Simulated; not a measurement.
# Pb2F2Br2, r2SCAN: a self-consistent calculation at fixed positions

Program: an electronic-structure code (development build), plane waves with its own PAW datasets. The cell is a known structure type with other elements put in, at an estimated volume, with no exact symmetry. It was generated, and needn't be a real material.

## Input

Lengths are in Å, energies in eV and positions fractional. Keys for the starting density, mixing and convergence are left out.

```yaml
crystal:
  lattice:
    - [4.16172506, -0.00618512, -0.09835972]
    - [-0.00618512, 4.1906804, -0.02026499]
    - [-0.17859941, -0.03679779, 7.3309878]
  atoms:
    - { symbol: Pb, position: [0.008869, 0.544154, 0.183594] }
    - { symbol: Pb, position: [0.533902, 0.988125, 0.804068] }
    - { symbol: F, position: [0.992547, 0.997092, 0.005921] }
    - { symbol: F, position: [0.513841, 0.482324, 0.025553] }
    - { symbol: Br, position: [0.043471, 0.532475, 0.641608] }
    - { symbol: Br, position: [0.522484, 0.049729, 0.348238] }
kpoints:
  mp_grid: { grid: [4, 4, 3], shift: [0.5, 0.0, 0.0] }
magnetization:
  spin_polarized: false
scf:
  occupations: { method: fermi_dirac }
  lower_state_search: "off"
hamiltonian:
  pseudopotentials: { kind: paw }
  xc: r2scan
basis:
  ecutwfc: 500
```

## Result

- Free energy: -31051.8755 eV per cell, -5175.3126 eV per atom (its zero depends on the PAW datasets)
- Energy extrapolated to zero smearing: -31051.8755 eV per cell
- Valence electrons: 56
- k-points at the start of the run: 24
- Spin: not polarised

Electrons near each atom are the smooth valence density's integral over a sphere (radii in Å: Pb 1.40, F 0.96, Br 1.40). The spheres may overlap, only waves up to 11 Å⁻¹ are summed, and the values aren't ionic charges.

| Atom | Electrons |
|---|---|
| Pb 1 | 11.81 |
| Pb 2 | 11.74 |
| F 3 | 6.74 |
| F 4 | 6.73 |
| Br 5 | 6.11 |
| Br 6 | 6.13 |

Long-wave Fourier components of the smooth valence density, as its integral over the cell times exp(-iG·r), in electrons:

| h k l | d, Å | Re | Im |
|---|---|---|---|
| 0 0 1 | 7.324 | 15.0 | -1.29 |
| 0 1 0 | 4.191 | 0.26 | 2.30 |
| 1 0 0 | 4.158 | 0.08 | 1.72 |
| 1 0 -1 | 3.693 | 1.50 | 11.0 |
| 0 0 2 | 3.662 | -3.33 | -3.43 |
| 0 1 -1 | 3.653 | -0.05 | -9.93 |
| 0 1 1 | 3.622 | -0.29 | 11.5 |
| 1 0 1 | 3.544 | -0.17 | -7.70 |
| 1 -1 0 | 2.957 | -8.94 | -0.73 |
| 1 1 0 | 2.947 | -8.23 | 6.40 |
| 1 0 -2 | 2.816 | 3.23 | 12.8 |
| 1 1 -1 | 2.773 | 7.05 | 1.77 |
| 0 1 -2 | 2.771 | -2.93 | -16.9 |
| 1 -1 -1 | 2.768 | 12.2 | 0.32 |

This state isn't known to be the ground state.
